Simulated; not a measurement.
# C4H10Cl4F4K2, r2SCAN: a self-consistent calculation at fixed positions

Program: an electronic-structure code (development build), plane waves with its own PAW datasets. The cell is a stack of two films. It was generated, and needn't be a real material.

## Input

Lengths are in Å, energies in eV and positions fractional. Keys for the starting density, mixing and convergence are left out.

```yaml
crystal:
  lattice:
    - [6.292665, 0.000734, -0.044453]
    - [0.000482, 4.136608, -0.00356]
    - [-0.108107, -0.013197, 15.21107]
  atoms:
    - { symbol: C, position: [0.352062, 0.222995, 0.122365] }
    - { symbol: C, position: [0.128696, 0.200226, 0.466804] }
    - { symbol: C, position: [0.909334, 0.697519, 0.225465] }
    - { symbol: C, position: [0.67183, 0.699414, 0.57398] }
    - { symbol: H, position: [0.332162, 0.930063, 0.10377] }
    - { symbol: H, position: [0.095594, 0.964058, 0.450062] }
    - { symbol: H, position: [0.930056, 0.463001, 0.241258] }
    - { symbol: H, position: [0.701958, 0.450275, 0.590204] }
    - { symbol: H, position: [0.378248, 0.234842, 0.197336] }
    - { symbol: H, position: [0.145165, 0.242611, 0.548585] }
    - { symbol: H, position: [0.892862, 0.747721, 0.147595] }
    - { symbol: H, position: [0.65733, 0.727473, 0.495354] }
    - { symbol: Cl, position: [0.574649, 0.344517, 0.062193] }
    - { symbol: Cl, position: [0.353571, 0.344588, 0.40822] }
    - { symbol: Cl, position: [0.681742, 0.835649, 0.287608] }
    - { symbol: Cl, position: [0.456228, 0.833065, 0.631227] }
    - { symbol: F, position: [0.206447, 0.382703, 0.09219] }
    - { symbol: F, position: [0.968639, 0.382296, 0.436167] }
    - { symbol: F, position: [0.068331, 0.88552, 0.254916] }
    - { symbol: F, position: [0.83489, 0.892225, 0.600243] }
    - { symbol: K, position: [0.511788, 0.025126, 0.789934] }
    - { symbol: K, position: [0.005366, 0.519089, 0.907907] }
    - { symbol: H, position: [0.008924, 0.021248, 0.791797] }
    - { symbol: H, position: [0.515997, 0.532472, 0.904756] }
kpoints:
  mp_grid: { grid: [3, 4, 2], shift: [0.5, 0.5, 0.5] }
magnetization:
  spin_polarized: false
scf:
  occupations: { method: fermi_dirac }
  lower_state_search: "off"
hamiltonian:
  pseudopotentials: { kind: paw }
  xc: r2scan
basis:
  ecutwfc: 500
```

## Result

- Free energy: -11822.8106 eV per cell, -492.6171 eV per atom (its zero depends on the PAW datasets)
- Energy extrapolated to zero smearing: -11822.8105 eV per cell
- Valence electrons: 100
- k-points at the start of the run: 12
- Spin: not polarised

Electrons near each atom are the smooth valence density's integral over a sphere (radii in Å: C 1.06, H 0.66, Cl 1.28, F 0.96, K 1.40). The spheres may overlap, only waves up to 11 Å⁻¹ are summed, and the values aren't ionic charges.

| Atom | Electrons |
|---|---|
| C 1 | 5.30 |
| C 2 | 4.77 |
| C 3 | 4.78 |
| C 4 | 4.79 |
| H 5 | 0.73 |
| H 6 | 0.97 |
| H 7 | 1.00 |
| H 8 | 0.90 |
| H 9 | 0.82 |
| H 10 | 0.70 |
| H 11 | 0.76 |
| H 12 | 0.76 |
| Cl 13 | 6.40 |
| Cl 14 | 6.35 |
| Cl 15 | 6.31 |
| Cl 16 | 6.49 |
| F 17 | 7.05 |
| F 18 | 6.89 |
| F 19 | 6.89 |
| F 20 | 6.87 |
| K 21 | 7.88 |
| K 22 | 7.81 |
| H 23 | 0.58 |
| H 24 | 0.60 |

Long-wave Fourier components of the smooth valence density, as its integral over the cell times exp(-iG·r), in electrons:

| h k l | d, Å | Re | Im |
|---|---|---|---|
| 0 0 1 | 15.210 | -7.23 | -10.8 |
| 0 0 2 | 7.605 | 2.42 | -5.79 |
| 1 0 0 | 6.292 | 2.84 | -0.38 |
| 1 0 -1 | 5.844 | 3.34 | 3.67 |
| 1 0 1 | 5.785 | -10.7 | -18.4 |
| 0 0 3 | 5.070 | -7.39 | 2.05 |
| 1 0 -2 | 4.882 | 1.58 | -14.8 |
| 1 0 2 | 4.815 | 5.46 | 6.50 |
| 0 1 0 | 4.137 | -0.65 | -0.20 |
| 0 1 -1 | 3.993 | -4.57 | -14.1 |
| 0 1 1 | 3.990 | -14.4 | -0.36 |
| 1 0 -3 | 3.975 | 11.7 | -7.62 |
| 1 0 3 | 3.921 | -24.7 | 19.3 |
| 0 0 4 | 3.803 | -8.19 | -6.33 |

This state isn't known to be the ground state.
